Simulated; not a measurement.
# LuKS2, PBEsol +U with spin-orbit coupling: a self-consistent calculation at fixed positions

Program: an electronic-structure code (development build), plane waves with its own PAW datasets. The cell matches entry 2105802 of the Crystallography Open Database, at 0.971 times its volume per atom.

## Input

Lengths are in Å, energies in eV and positions fractional. Keys for the starting density, mixing and convergence are left out.

```yaml
crystal:
  lattice:
    - [3.909879, 0.0, 0.0]
    - [-1.95494, 1.128687, 7.218109]
    - [1.95494, -3.386061, 0.0]
  atoms:
    - { symbol: Lu, position: [0.5, 0.5, 0.5] }
    - { symbol: K, position: [0.0, 0.0, 0.0] }
    - { symbol: S, position: [0.23369, 0.70107, 0.23369] }
    - { symbol: S, position: [0.76631, 0.29893, 0.76631] }
kpoints:
  mp_grid: { grid: [5, 3, 5], shift: [0.0, 0.5, 0.0] }
magnetization:
  noncollinear: true
  spin_orbit: true
scf:
  occupations: { method: fermi_dirac }
hamiltonian:
  pseudopotentials: { kind: paw_fr }
  xc: pbesol
  hubbard:
    projectors: all-electron-ortho-atomic
    sites: [{ species: Lu, l: f, u: 7.47, j: 0.79 }]
basis:
  ecutwfc: 420
```

## Result

- Free energy: -17921.6053 eV per cell, -4480.4013 eV per atom (its zero depends on the PAW datasets)
- Energy extrapolated to zero smearing: -17921.6053 eV per cell
- Valence electrons: 46
- k-points at the start of the run: 24
- Spin: spinor wavefunctions, with every site's spin moment under 0.01 μB

Electrons near each atom are the smooth valence density's integral over a sphere (radii in Å: Lu 1.40, K 1.40, S 1.32). The spheres may overlap, only waves up to 11 Å⁻¹ are summed, and the values aren't ionic charges.

| Atom | Electrons |
|---|---|
| Lu 1 | 22.90 |
| K 2 | 7.88 |
| S 3 | 5.41 |
| S 4 | 5.41 |

Eigenvalues of the Hubbard occupation matrices (spin and orbital together):

- Lu 1 4f: 1.00 1.00 1.00 1.00 1.00 1.00 1.00 1.00 1.00 1.00 1.00 1.00 1.00 1.00

Long-wave Fourier components of the smooth valence density, as its integral over the cell times exp(-iG·r), in electrons:

| h k l | d, Å | Re | Im |
|---|---|---|---|
| 0 1 0 | 7.218 | -18.3 | 0.00 |
| 0 2 0 | 3.609 | 18.9 | 0.00 |
| 1 0 0 | 3.345 | -12.0 | 0.00 |
| 1 -1 1 | 3.345 | -12.0 | 0.00 |
| 0 0 1 | 3.345 | -12.0 | 0.00 |
| 1 -1 0 | 3.232 | 17.3 | 0.00 |
| 1 0 1 | 3.232 | 17.3 | 0.00 |
| 0 1 -1 | 3.232 | 17.3 | 0.00 |
| 1 1 0 | 2.871 | 26.1 | 0.00 |
| 0 1 1 | 2.871 | 26.1 | 0.00 |
| 1 -2 1 | 2.871 | 26.1 | 0.00 |
| 1 1 1 | 2.667 | -9.40 | 0.00 |
| 1 -2 0 | 2.667 | -9.40 | 0.00 |
| 0 2 -1 | 2.667 | -9.40 | 0.00 |

This state isn't known to be the ground state.
